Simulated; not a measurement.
# Pb6In2Sn2, PBE: a self-consistent calculation at fixed positions

Program: an electronic-structure code (development build), plane waves with its own PAW datasets. The cell is a crystal's, with a point defect. It was generated, and needn't be a real material.

## Input

Lengths are in Å, energies in eV and positions fractional. Keys for the starting density, mixing and convergence are left out.

```yaml
crystal:
  lattice:
    - [-4.489612, 0.107916, 5.730393]
    - [1.476774, -6.482798, -0.054022]
    - [4.147517, -0.082545, 5.47186]
  atoms:
    - { symbol: Pb, position: [0.009769, 0.009659, 0.995417] }
    - { symbol: Pb, position: [0.59104, 0.785381, 0.410697] }
    - { symbol: Pb, position: [0.408793, 0.218884, 0.584276] }
    - { symbol: Pb, position: [0.921267, 0.282364, 0.406489] }
    - { symbol: Pb, position: [0.404122, 0.714454, 0.917431] }
    - { symbol: Pb, position: [0.603539, 0.290034, 0.07211] }
    - { symbol: In, position: [0.306787, 0.499413, 0.302385] }
    - { symbol: In, position: [0.693627, 0.50797, 0.691076] }
    - { symbol: Sn, position: [0.767453, 0.089426, 0.229911] }
    - { symbol: Sn, position: [0.228215, 0.912551, 0.765313] }
kpoints:
  mp_grid: { grid: [3, 3, 3], shift: [0.0, 0.0, 0.0] }
magnetization:
  spin_polarized: false
scf:
  occupations: { method: fermi_dirac }
  lower_state_search: "off"
hamiltonian:
  pseudopotentials: { kind: paw }
  xc: pbe
basis:
  ecutwfc: 420
```

## Result

- Free energy: -94658.1297 eV per cell, -9465.8130 eV per atom (its zero depends on the PAW datasets)
- Energy extrapolated to zero smearing: -94658.0442 eV per cell
- Valence electrons: 138
- k-points at the start of the run: 14
- Spin: not polarised

Electrons near each atom are the smooth valence density's integral over a sphere (radii in Å: Pb 1.40, In 1.40, Sn 1.40). The spheres may overlap, only waves up to 11 Å⁻¹ are summed, and the values aren't ionic charges.

| Atom | Electrons |
|---|---|
| Pb 1 | 12.75 |
| Pb 2 | 12.46 |
| Pb 3 | 12.45 |
| Pb 4 | 12.39 |
| Pb 5 | 12.38 |
| Pb 6 | 12.43 |
| In 7 | 11.62 |
| In 8 | 11.61 |
| Sn 9 | 13.80 |
| Sn 10 | 13.40 |

Long-wave Fourier components of the smooth valence density, as its integral over the cell times exp(-iG·r), in electrons:

| h k l | d, Å | Re | Im |
|---|---|---|---|
| 1 0 0 | 6.896 | -22.3 | 5.53 |
| 0 0 1 | 6.522 | -2.35 | -5.98 |
| 0 1 0 | 6.449 | 6.85 | -12.0 |
| 1 0 1 | 5.593 | 25.5 | -9.74 |
| 1 -1 0 | 5.271 | 1.80 | 8.61 |
| 0 1 1 | 5.089 | -3.46 | 9.46 |
| 1 1 0 | 4.297 | 33.2 | -11.2 |
| 1 -1 1 | 4.231 | 39.7 | -1.54 |
| 1 1 1 | 4.220 | 58.5 | 5.64 |
| 0 1 -1 | 4.207 | 28.0 | 5.65 |
| 1 0 -1 | 4.184 | -11.7 | 0.58 |
| 1 -1 -1 | 3.979 | -40.1 | -9.90 |
| 2 0 1 | 3.482 | 8.87 | -9.24 |
| 2 0 0 | 3.448 | -4.94 | 5.38 |

This state isn't known to be the ground state.
